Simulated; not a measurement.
# Mo10B4Si2, PBE: a self-consistent calculation at fixed positions

Program: an electronic-structure code (development build), plane waves with its own PAW datasets. The cell is strained, with displaced atoms. It was generated, and needn't be a real material.

## Input

Lengths are in Å, energies in eV and positions fractional. Keys for the starting density, mixing and convergence are left out.

```yaml
crystal:
  lattice:
    - [-0.22209, 6.335178, -0.008098]
    - [6.160521, -0.22209, 0.056792]
    - [2.917012, 3.063988, -5.379014]
  atoms:
    - { symbol: Mo, position: [0.808032, 0.313897, 0.72136] }
    - { symbol: Mo, position: [0.316675, 0.4751, 0.719953] }
    - { symbol: Mo, position: [0.47074, 0.98719, 0.722726] }
    - { symbol: Mo, position: [0.967695, 0.811192, 0.7147] }
    - { symbol: Mo, position: [0.700241, 0.51859, 0.268669] }
    - { symbol: Mo, position: [0.198045, 0.711983, 0.270987] }
    - { symbol: Mo, position: [0.033962, 0.203441, 0.274529] }
    - { symbol: Mo, position: [0.520738, 0.024279, 0.272115] }
    - { symbol: Mo, position: [0.996078, 0.00304, 0.99456] }
    - { symbol: Mo, position: [0.49513, 0.484269, 0.005763] }
    - { symbol: B, position: [0.870051, 0.381914, 0.003536] }
    - { symbol: B, position: [0.37698, 0.119984, 0.995099] }
    - { symbol: B, position: [0.11804, 0.633896, 0.00547] }
    - { symbol: B, position: [0.633158, 0.876301, 0.00224] }
    - { symbol: Si, position: [0.249173, 0.253173, 0.49222] }
    - { symbol: Si, position: [0.745286, 0.739198, 0.508731] }
kpoints:
  mp_grid: { grid: [4, 4, 4], shift: [0.5, 0.0, 0.5] }
magnetization:
  spin_polarized: false
scf:
  occupations: { method: fermi_dirac }
  lower_state_search: "off"
hamiltonian:
  pseudopotentials: { kind: paw }
  xc: pbe
basis:
  ecutwfc: 420
```

## Result

- Free energy: -51460.6664 eV per cell, -3216.2916 eV per atom (its zero depends on the PAW datasets)
- Energy extrapolated to zero smearing: -51460.4841 eV per cell
- Valence electrons: 160
- k-points at the start of the run: 32
- Spin: not polarised

Electrons near each atom are the smooth valence density's integral over a sphere (radii in Å: Mo 1.40, B 1.15, Si 1.40). The spheres may overlap, only waves up to 11 Å⁻¹ are summed, and the values aren't ionic charges.

| Atom | Electrons |
|---|---|
| Mo 1 | 12.81 |
| Mo 2 | 12.79 |
| Mo 3 | 12.76 |
| Mo 4 | 12.82 |
| Mo 5 | 12.89 |
| Mo 6 | 12.82 |
| Mo 7 | 12.82 |
| Mo 8 | 12.83 |
| Mo 9 | 12.98 |
| Mo 10 | 13.04 |
| B 11 | 3.03 |
| B 12 | 3.12 |
| B 13 | 2.98 |
| B 14 | 3.01 |
| Si 15 | 4.00 |
| Si 16 | 3.97 |

Long-wave Fourier components of the smooth valence density, as its integral over the cell times exp(-iG·r), in electrons:

| h k l | d, Å | Re | Im |
|---|---|---|---|
| 1 0 1 | 5.461 | -2.04 | 0.40 |
| 1 0 0 | 5.453 | -0.63 | -0.28 |
| 0 0 1 | 5.403 | 12.0 | -0.53 |
| 0 1 0 | 5.387 | 0.38 | -2.19 |
| 0 1 1 | 5.301 | 0.48 | -0.75 |
| 1 -1 0 | 4.573 | 0.46 | -3.66 |
| 1 1 1 | 4.259 | -1.76 | 1.20 |
| 1 -1 1 | 3.517 | 13.5 | 1.70 |
| 1 -1 -1 | 3.465 | 13.7 | -2.04 |
| 1 1 0 | 3.364 | 14.1 | -0.38 |
| 1 1 2 | 3.326 | 14.8 | 2.34 |
| 2 0 1 | 3.162 | -15.2 | 1.02 |
| 0 1 -1 | 3.134 | -0.37 | -1.06 |
| 1 0 2 | 3.132 | 1.72 | 1.10 |

This state isn't known to be the ground state.
